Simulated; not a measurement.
# Au12Zn4, PBE: a self-consistent calculation at fixed positions

Program: an electronic-structure code (development build), plane waves with its own PAW datasets. The cell is disordered. It was generated, and needn't be a real material.

## Input

Lengths are in Å, energies in eV and positions fractional. Keys for the starting density, mixing and convergence are left out.

```yaml
crystal:
  lattice:
    - [7.41012, 0.984581, -0.102412]
    - [-0.85555, 6.055502, 0.188184]
    - [-0.297262, 0.55666, 6.552524]
  atoms:
    - { symbol: Au, position: [0.447758, 0.293757, 0.418812] }
    - { symbol: Au, position: [0.732298, 0.318412, 0.183153] }
    - { symbol: Au, position: [0.940279, 0.964523, 0.305208] }
    - { symbol: Au, position: [0.710483, 0.992895, 0.940634] }
    - { symbol: Zn, position: [0.971506, 0.854192, 0.733768] }
    - { symbol: Zn, position: [0.769945, 0.169131, 0.569506] }
    - { symbol: Zn, position: [0.579103, 0.694613, 0.21181] }
    - { symbol: Zn, position: [0.894691, 0.552462, 0.440829] }
    - { symbol: Au, position: [0.128891, 0.141791, 0.982206] }
    - { symbol: Au, position: [0.087517, 0.62744, 0.115329] }
    - { symbol: Au, position: [0.367785, 0.862287, 0.855205] }
    - { symbol: Au, position: [0.119669, 0.217064, 0.564153] }
    - { symbol: Au, position: [0.493431, 0.443689, 0.867084] }
    - { symbol: Au, position: [0.301236, 0.908992, 0.313766] }
    - { symbol: Au, position: [0.624067, 0.773266, 0.595569] }
    - { symbol: Au, position: [0.878768, 0.442781, 0.829265] }
kpoints:
  mp_grid: { grid: [3, 3, 3], shift: [0.0, 0.0, 0.5] }
magnetization:
  spin_polarized: false
scf:
  occupations: { method: fermi_dirac }
  lower_state_search: "off"
hamiltonian:
  pseudopotentials: { kind: paw }
  xc: pbe
basis:
  ecutwfc: 420
```

## Result

- Free energy: -171066.8801 eV per cell, -10691.6800 eV per atom (its zero depends on the PAW datasets)
- Energy extrapolated to zero smearing: -171066.8035 eV per cell
- Valence electrons: 276
- k-points at the start of the run: 14
- Spin: not polarised

Electrons near each atom are the smooth valence density's integral over a sphere (radii in Å: Au 1.40, Zn 1.40). The spheres may overlap, only waves up to 11 Å⁻¹ are summed, and the values aren't ionic charges.

| Atom | Electrons |
|---|---|
| Au 1 | 17.81 |
| Au 2 | 18.08 |
| Au 3 | 18.00 |
| Au 4 | 17.95 |
| Zn 5 | 11.35 |
| Zn 6 | 11.60 |
| Zn 7 | 11.28 |
| Zn 8 | 11.46 |
| Au 9 | 17.87 |
| Au 10 | 17.79 |
| Au 11 | 17.82 |
| Au 12 | 17.91 |
| Au 13 | 17.76 |
| Au 14 | 17.85 |
| Au 15 | 17.88 |
| Au 16 | 18.00 |

Long-wave Fourier components of the smooth valence density, as its integral over the cell times exp(-iG·r), in electrons:

| h k l | d, Å | Re | Im |
|---|---|---|---|
| 1 0 0 | 7.468 | 9.95 | 20.7 |
| 0 0 1 | 6.528 | 6.82 | -0.51 |
| 0 1 0 | 6.074 | 17.7 | -4.81 |
| 1 0 -1 | 5.032 | 8.92 | 0.41 |
| 1 0 1 | 4.805 | -5.60 | -9.07 |
| 0 1 1 | 4.740 | -3.19 | 6.32 |
| 1 -1 0 | 4.719 | 4.23 | -6.97 |
| 1 1 0 | 4.705 | 12.6 | -27.3 |
| 0 1 -1 | 4.202 | -7.31 | 10.3 |
| 1 -1 -1 | 4.069 | -1.21 | -5.73 |
| 1 1 1 | 3.938 | 26.5 | -15.4 |
| 2 0 0 | 3.734 | 11.3 | -1.59 |
| 1 1 -1 | 3.706 | 4.35 | 17.0 |
| 1 -1 1 | 3.619 | -40.3 | 12.3 |

This state isn't known to be the ground state.
